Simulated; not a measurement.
# O8Ag2La2Ti2, PBE: a self-consistent calculation at fixed positions

Program: an electronic-structure code (development build), plane waves with its own PAW datasets. The cell is strained, with displaced atoms. It was generated, and needn't be a real material.

## Input

Lengths are in Å, energies in eV and positions fractional. Keys for the starting density, mixing and convergence are left out.

```yaml
crystal:
  lattice:
    - [3.673426, -0.108218, 0.109903]
    - [-0.108218, 3.831757, 0.033421]
    - [0.38936, 0.118404, 12.851957]
  atoms:
    - { symbol: O, position: [0.991085, 0.992273, 0.252461] }
    - { symbol: O, position: [0.510528, 0.493679, 0.243396] }
    - { symbol: O, position: [0.497018, 0.506716, 0.748107] }
    - { symbol: O, position: [0.984471, 0.993246, 0.76058] }
    - { symbol: Ag, position: [0.99837, 0.482176, 0.577865] }
    - { symbol: Ag, position: [0.498683, 0.031326, 0.423889] }
    - { symbol: La, position: [0.988631, 0.510765, 0.893796] }
    - { symbol: La, position: [0.498078, 0.000752, 0.102615] }
    - { symbol: Ti, position: [0.988263, 0.531412, 0.277073] }
    - { symbol: Ti, position: [0.496648, 0.990291, 0.728186] }
    - { symbol: O, position: [0.011411, 0.472299, 0.072362] }
    - { symbol: O, position: [0.49935, 0.991372, 0.927729] }
    - { symbol: O, position: [0.990744, 0.490694, 0.410771] }
    - { symbol: O, position: [0.496302, 0.018811, 0.591445] }
kpoints:
  mp_grid: { grid: [5, 5, 2], shift: [0.5, 0.5, 0.0] }
magnetization:
  spin_polarized: false
scf:
  occupations: { method: fermi_dirac }
  lower_state_search: "off"
hamiltonian:
  pseudopotentials: { kind: paw }
  xc: pbe
basis:
  ecutwfc: 420
```

## Result

- Free energy: -37234.3484 eV per cell, -2659.5963 eV per atom (its zero depends on the PAW datasets)
- Energy extrapolated to zero smearing: -37234.3480 eV per cell
- Valence electrons: 132
- k-points at the start of the run: 26
- Spin: not polarised

Electrons near each atom are the smooth valence density's integral over a sphere (radii in Å: O 0.95, Ag 1.40, La 1.40, Ti 1.40). The spheres may overlap, only waves up to 11 Å⁻¹ are summed, and the values aren't ionic charges.

| Atom | Electrons |
|---|---|
| O 1 | 5.76 |
| O 2 | 5.79 |
| O 3 | 5.76 |
| O 4 | 5.80 |
| Ag 5 | 17.92 |
| Ag 6 | 17.92 |
| La 7 | 8.29 |
| La 8 | 8.28 |
| Ti 9 | 12.76 |
| Ti 10 | 12.55 |
| O 11 | 5.65 |
| O 12 | 5.67 |
| O 13 | 5.70 |
| O 14 | 5.67 |

Long-wave Fourier components of the smooth valence density, as its integral over the cell times exp(-iG·r), in electrons:

| h k l | d, Å | Re | Im |
|---|---|---|---|
| 0 0 1 | 12.833 | -18.9 | 0.46 |
| 0 0 2 | 6.416 | -6.96 | 0.79 |
| 0 0 3 | 4.277 | 1.68 | -0.45 |
| 0 1 0 | 3.826 | 0.00 | -2.95 |
| 0 1 1 | 3.688 | 0.26 | 10.1 |
| 1 0 0 | 3.664 | -0.07 | 1.57 |
| 0 1 -1 | 3.646 | 1.04 | -2.15 |
| 1 0 1 | 3.581 | 0.45 | -6.50 |
| 1 0 -1 | 3.468 | -0.86 | 5.91 |
| 0 1 2 | 3.317 | -0.97 | 3.09 |
| 1 0 2 | 3.269 | -1.18 | -7.58 |
| 0 1 -2 | 3.257 | 0.99 | -13.8 |
| 0 0 4 | 3.208 | 5.31 | -1.32 |
| 1 0 -2 | 3.101 | 0.89 | 4.98 |

This state isn't known to be the ground state.
